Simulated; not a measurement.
# Co4O8H4, a composed functional: a self-consistent calculation at fixed positions

Program: an electronic-structure code (development build), plane waves with its own PAW datasets. The cell is a slab in vacuum. It was generated, and needn't be a real material.

## Input

Lengths are in Å, energies in eV and positions fractional. Keys for the starting density, mixing and convergence are left out.

```yaml
crystal:
  lattice:
    - [4.777741, 0.0, 0.0]
    - [0.860302, -2.767433, 0.0]
    - [0.0, 0.0, 25.95082381]
  atoms:
    - { symbol: Co, position: [0.918383, 0.660744, 0.37525799] }
    - { symbol: Co, position: [0.832253, 0.118309, 0.47852066] }
    - { symbol: Co, position: [0.744998, 0.663282, 0.57785044] }
    - { symbol: Co, position: [0.60862, 0.249935, 0.67245741] }
    - { symbol: O, position: [0.179364, 0.52844, 0.32754259] }
    - { symbol: O, position: [0.095441, 0.029968, 0.41864104] }
    - { symbol: O, position: [0.025904, 0.56563, 0.51915532] }
    - { symbol: O, position: [0.876641, 0.181865, 0.61189034] }
    - { symbol: O, position: [0.68927, 0.247638, 0.34262067] }
    - { symbol: O, position: [0.637564, 0.760347, 0.43693757] }
    - { symbol: O, position: [0.552173, 0.280388, 0.5349423] }
    - { symbol: O, position: [0.439812, 0.852643, 0.634441] }
    - { symbol: H, position: [0.487554, 0.375101, 0.3345991] }
    - { symbol: H, position: [0.386476, 0.927895, 0.43935089] }
    - { symbol: H, position: [0.280372, 0.462085, 0.52502179] }
    - { symbol: H, position: [0.208017, 0.976203, 0.62100226] }
kpoints:
  mp_grid: { grid: [4, 6, 1], shift: [0.0, 0.5, 0.0] }
magnetization:
  spin_polarized: false
scf:
  occupations: { method: fermi_dirac, width: 0.0103 }
  lower_state_search: "off"
hamiltonian:
  pseudopotentials: { kind: paw }
  xc:
    exchange: { pbe: { weight: 1.0, kappa: 0.955, mu: 0.1375 } }
    correlation: pbesol
efield:
  axis: 3
  dipole_correction: true
basis:
  ecutwfc: 420
```

## Result

- Free energy: -24948.0829 eV per cell, -1559.2552 eV per atom (its zero depends on the PAW datasets)
- Energy extrapolated to zero smearing: -24948.0777 eV per cell
- Valence electrons: 120
- k-points at the start of the run: 12
- Spin: not polarised

Electrons near each atom are the smooth valence density's integral over a sphere (radii in Å: Co 1.39, O 0.95, H 0.66). The spheres may overlap, only waves up to 11 Å⁻¹ are summed, and the values aren't ionic charges.

| Atom | Electrons |
|---|---|
| Co 1 | 17.61 |
| Co 2 | 17.31 |
| Co 3 | 18.04 |
| Co 4 | 16.73 |
| O 5 | 5.48 |
| O 6 | 5.60 |
| O 7 | 5.70 |
| O 8 | 5.80 |
| O 9 | 5.77 |
| O 10 | 5.69 |
| O 11 | 5.67 |
| O 12 | 5.75 |
| H 13 | 1.15 |
| H 14 | 0.73 |
| H 15 | 0.80 |
| H 16 | 0.77 |

Long-wave Fourier components of the smooth valence density, as the integral over the cell of the density times exp(-iG·r), in electrons:

| h k l | d, Å | Re | Im |
|---|---|---|---|
| 0 0 1 | 25.951 | -91.8 | 3.10 |
| 0 0 2 | 12.975 | 30.1 | -2.34 |
| 0 0 3 | 8.650 | 18.1 | -0.86 |
| 0 0 4 | 6.488 | -25.2 | 1.62 |
| 0 0 5 | 5.190 | 3.22 | 1.79 |
| 1 0 0 | 4.562 | 7.14 | 45.5 |
| 1 0 1 | 4.494 | -19.0 | -58.9 |
| 1 0 -1 | 4.494 | -0.89 | -14.9 |
| 0 0 6 | 4.325 | 15.9 | -5.03 |
| 1 0 2 | 4.304 | 23.6 | 43.6 |
| 1 0 -2 | 4.304 | 3.86 | -8.76 |
| 1 0 3 | 4.035 | -14.0 | -11.5 |
| 1 0 -3 | 4.035 | -6.80 | 11.2 |
| 1 0 4 | 3.732 | -1.96 | -13.1 |

This state isn't known to be the ground state. Spin polarisation was switched off, and a magnetic state may lie much lower.
